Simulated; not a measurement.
# Sn2O4, PBE: a self-consistent calculation at fixed positions

Program: an electronic-structure code (development build), plane waves with its own PAW datasets. The cell is strained, with displaced atoms. It was generated, and needn't be a real material.

## Input

Lengths are in Å, energies in eV and positions fractional. Keys for the starting density, mixing and convergence are left out.

```yaml
crystal:
  lattice:
    - [4.756946, 0.103037, 0.018209]
    - [0.103037, 4.567054, 0.028504]
    - [0.012246, 0.01917, 3.214072]
  atoms:
    - { symbol: Sn, position: [0.990846, 0.007328, 0.029237] }
    - { symbol: Sn, position: [0.536346, 0.529793, 0.495452] }
    - { symbol: O, position: [0.30879, 0.324848, 0.064256] }
    - { symbol: O, position: [0.202832, 0.810211, 0.503571] }
    - { symbol: O, position: [0.705826, 0.666038, 0.99431] }
    - { symbol: O, position: [0.815597, 0.166005, 0.560568] }
kpoints:
  mp_grid: { grid: [4, 4, 6], shift: [0.5, 0.0, 0.5] }
magnetization:
  spin_polarized: false
scf:
  occupations: { method: gaussian, width: 0.0211 }
  lower_state_search: "off"
hamiltonian:
  pseudopotentials: { kind: paw }
  xc: pbe
total_charge: -2
basis:
  ecutwfc: 420
```

## Result

- Free energy: -14286.9827 eV per cell, -2381.1638 eV per atom (its zero depends on the PAW datasets)
- Energy extrapolated to zero smearing: -14286.9824 eV per cell
- Valence electrons: 54
- k-points at the start of the run: 48
- Spin: not polarised

Electrons near each atom are the smooth valence density's integral over a sphere (radii in Å: Sn 1.40, O 0.95). The spheres may overlap, only waves up to 11 Å⁻¹ are summed, and the values aren't ionic charges.

| Atom | Electrons |
|---|---|
| Sn 1 | 13.40 |
| Sn 2 | 13.48 |
| O 3 | 5.83 |
| O 4 | 5.92 |
| O 5 | 6.01 |
| O 6 | 6.01 |

Long-wave Fourier components of the smooth valence density, as its integral over the cell times exp(-iG·r), in electrons:

| h k l | d, Å | Re | Im |
|---|---|---|---|
| 1 0 0 | 4.753 | 0.58 | 2.97 |
| 0 1 0 | 4.564 | -0.28 | 1.67 |
| 1 1 0 | 3.367 | 20.0 | -3.19 |
| 1 -1 0 | 3.222 | 19.9 | 0.69 |
| 0 0 1 | 3.214 | -0.18 | -1.66 |
| 1 0 1 | 2.671 | 6.13 | -0.35 |
| 1 0 -1 | 2.654 | 11.9 | -0.44 |
| 0 1 1 | 2.643 | 6.60 | -1.74 |
| 0 1 -1 | 2.613 | 7.25 | -2.38 |
| 2 0 0 | 2.377 | 0.63 | -0.94 |
| 1 1 1 | 2.341 | -10.6 | 3.48 |
| 1 1 -1 | 2.309 | -12.4 | 1.41 |
| 0 2 0 | 2.282 | 3.72 | -3.81 |
| 1 -1 -1 | 2.279 | 12.3 | 3.34 |

This state isn't known to be the ground state.
